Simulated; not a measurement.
# TeO2Pr2, PBEsol with spin-orbit coupling: a self-consistent calculation at fixed positions

Program: an electronic-structure code (development build), plane waves with its own PAW datasets. The cell is a known structure type with other elements put in, at an estimated volume. It was generated, and needn't be a real material.

## Input

Lengths are in Å, energies in eV and positions fractional. Keys for the starting density, mixing and convergence are left out.

```yaml
crystal:
  lattice:
    - [0.0, 4.069569, 0.0]
    - [4.069569, 0.0, 0.0]
    - [2.034784, 2.034784, -6.462986]
  atoms:
    - { symbol: Te, position: [0.0, 0.0, 0.0] }
    - { symbol: O, position: [0.25, 0.75, 0.5] }
    - { symbol: O, position: [0.75, 0.25, 0.5] }
    - { symbol: Pr, position: [0.34175, 0.34175, 0.3165], spin: 2, spin_axis: [0.28762, 0.28762, -0.91354] }
    - { symbol: Pr, position: [0.65825, 0.65825, 0.6835], spin: 2, spin_axis: [0.28762, 0.28762, -0.91354] }
kpoints:
  mp_grid: { grid: [5, 5, 3], shift: [0.5, 0.5, 0.5] }
magnetization:
  noncollinear: true
  spin_orbit: true
scf:
  occupations: { method: fermi_dirac }
hamiltonian:
  pseudopotentials: { kind: paw_fr }
  xc: pbesol
basis:
  ecutwfc: 420
```

## Result

- Free energy: -21731.0998 eV per cell, -4346.2200 eV per atom (its zero depends on the PAW datasets)
- Energy extrapolated to zero smearing: -21730.8954 eV per cell
- Valence electrons: 54
- k-points at the start of the run: 24
- Spin: spinor wavefunctions
- Total spin moment of the cell: about (0.1, 0.1, -3.8) μB

Electrons near each atom are the smooth valence density's integral over a sphere (radii in Å: Te 1.40, O 0.95, Pr 1.40). The spheres may overlap, only waves up to 11 Å⁻¹ are summed, and the values aren't ionic charges. The spin moments are the program's own, under a smooth weight round each atom that overlaps its neighbours', so an atom can show some of a neighbour's spin and they needn't add up to the total.

| Atom | Electrons | Spin moment (x, y, z), μB |
|---|---|---|
| Te 1 | 14.16 | 0.00, 0.00, 0.03 |
| O 2 | 5.66 | 0.00, 0.00, -0.01 |
| O 3 | 5.66 | 0.00, 0.00, -0.01 |
| Pr 4 | 10.46 | 0.07, 0.07, -1.75 |
| Pr 5 | 10.46 | 0.07, 0.07, -1.75 |

Long-wave Fourier components of the smooth valence density, as its integral over the cell times exp(-iG·r), in electrons:

| h k l | d, Å | Re | Im |
|---|---|---|---|
| 0 0 1 | 6.463 | -5.84 | 0.00 |
| 0 1 0 | 3.882 | 3.23 | 0.00 |
| 1 0 0 | 3.882 | 3.23 | 0.00 |
| 0 1 1 | 3.882 | 3.24 | 0.00 |
| 1 0 1 | 3.882 | 3.24 | 0.00 |
| 0 0 2 | 3.232 | 11.1 | 0.00 |
| 0 1 -1 | 2.958 | 20.2 | 0.00 |
| 1 0 -1 | 2.958 | 20.2 | 0.00 |
| 0 1 2 | 2.958 | 20.2 | 0.00 |
| 1 0 2 | 2.958 | 20.2 | 0.00 |
| 1 -1 0 | 2.878 | 10.8 | 0.00 |
| 1 1 1 | 2.878 | 10.8 | 0.00 |
| 1 1 0 | 2.629 | 12.7 | 0.00 |
| 1 -1 1 | 2.629 | 12.7 | 0.00 |

This state isn't known to be the ground state. An open f shell has many self-consistent states, and a run often ends in a higher one.
